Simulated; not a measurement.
# Zn6Ge2SnLa2, r2SCAN: a self-consistent calculation at fixed positions

Program: an electronic-structure code (development build), plane waves with its own PAW datasets. The cell is a crystal's, with a point defect. It was generated, and needn't be a real material.

## Input

Lengths are in Å, energies in eV and positions fractional. Keys for the starting density, mixing and convergence are left out.

```yaml
crystal:
  lattice:
    - [8.023915, 0.128985, 0.24789]
    - [-3.900253, 6.840046, -0.105563]
    - [0.133438, 0.011426, 4.28976]
  atoms:
    - { symbol: Zn, position: [0.16783, 0.001422, 0.011175] }
    - { symbol: Zn, position: [0.815444, 0.815806, 0.994458] }
    - { symbol: Zn, position: [0.003259, 0.189921, 0.990781] }
    - { symbol: Ge, position: [0.407572, 0.021504, 0.490614] }
    - { symbol: Sn, position: [0.603661, 0.615685, 0.49601] }
    - { symbol: Ge, position: [0.998156, 0.394935, 0.500901] }
    - { symbol: La, position: [0.33365, 0.661852, 0.001094] }
    - { symbol: La, position: [0.634474, 0.315081, 0.013709] }
    - { symbol: Zn, position: [0.698705, 0.998932, 0.494886] }
    - { symbol: Zn, position: [0.294543, 0.282661, 0.450494] }
    - { symbol: Zn, position: [0.977805, 0.683291, 0.495611] }
kpoints:
  mp_grid: { grid: [3, 3, 4], shift: [0.5, 0.0, 0.5] }
magnetization:
  spin_polarized: false
scf:
  occupations: { method: fermi_dirac, width: 0.0699 }
  lower_state_search: "off"
hamiltonian:
  pseudopotentials: { kind: paw }
  xc: r2scan
basis:
  ecutwfc: 500
```

## Result

- Free energy: -47131.6953 eV per cell, -4284.6996 eV per atom (its zero depends on the PAW datasets)
- Energy extrapolated to zero smearing: -47131.6770 eV per cell
- Valence electrons: 136
- k-points at the start of the run: 18
- Spin: not polarised

Electrons near each atom are the smooth valence density's integral over a sphere (radii in Å: Zn 1.40, Ge 1.40, Sn 1.40, La 1.40). The spheres may overlap, only waves up to 11 Å⁻¹ are summed, and the values aren't ionic charges.

| Atom | Electrons |
|---|---|
| Zn 1 | 11.26 |
| Zn 2 | 11.31 |
| Zn 3 | 11.26 |
| Ge 4 | 13.05 |
| Sn 5 | 12.54 |
| Ge 6 | 12.99 |
| La 7 | 8.14 |
| La 8 | 8.19 |
| Zn 9 | 11.18 |
| Zn 10 | 11.23 |
| Zn 11 | 11.19 |

Long-wave Fourier components of the smooth valence density, as its integral over the cell times exp(-iG·r), in electrons:

| h k l | d, Å | Re | Im |
|---|---|---|---|
| 1 0 0 | 7.026 | 7.31 | 1.27 |
| 0 1 0 | 6.902 | 9.14 | -2.90 |
| 1 -1 0 | 6.833 | 10.0 | -0.26 |
| 0 0 1 | 4.284 | -20.3 | -4.89 |
| 1 1 0 | 4.046 | -20.7 | -8.29 |
| 2 -1 0 | 4.005 | -12.4 | 9.46 |
| 1 -2 0 | 3.936 | -9.39 | -12.3 |
| 1 0 1 | 3.752 | 10.4 | 0.09 |
| 1 -1 1 | 3.715 | 14.7 | -1.06 |
| 0 1 1 | 3.646 | 10.3 | 1.04 |
| 0 1 -1 | 3.633 | 15.6 | 1.50 |
| 1 0 -1 | 3.569 | 16.6 | -3.98 |
| 1 -1 -1 | 3.549 | 18.8 | 3.08 |
| 2 0 0 | 3.513 | 6.19 | 0.72 |

This state isn't known to be the ground state.
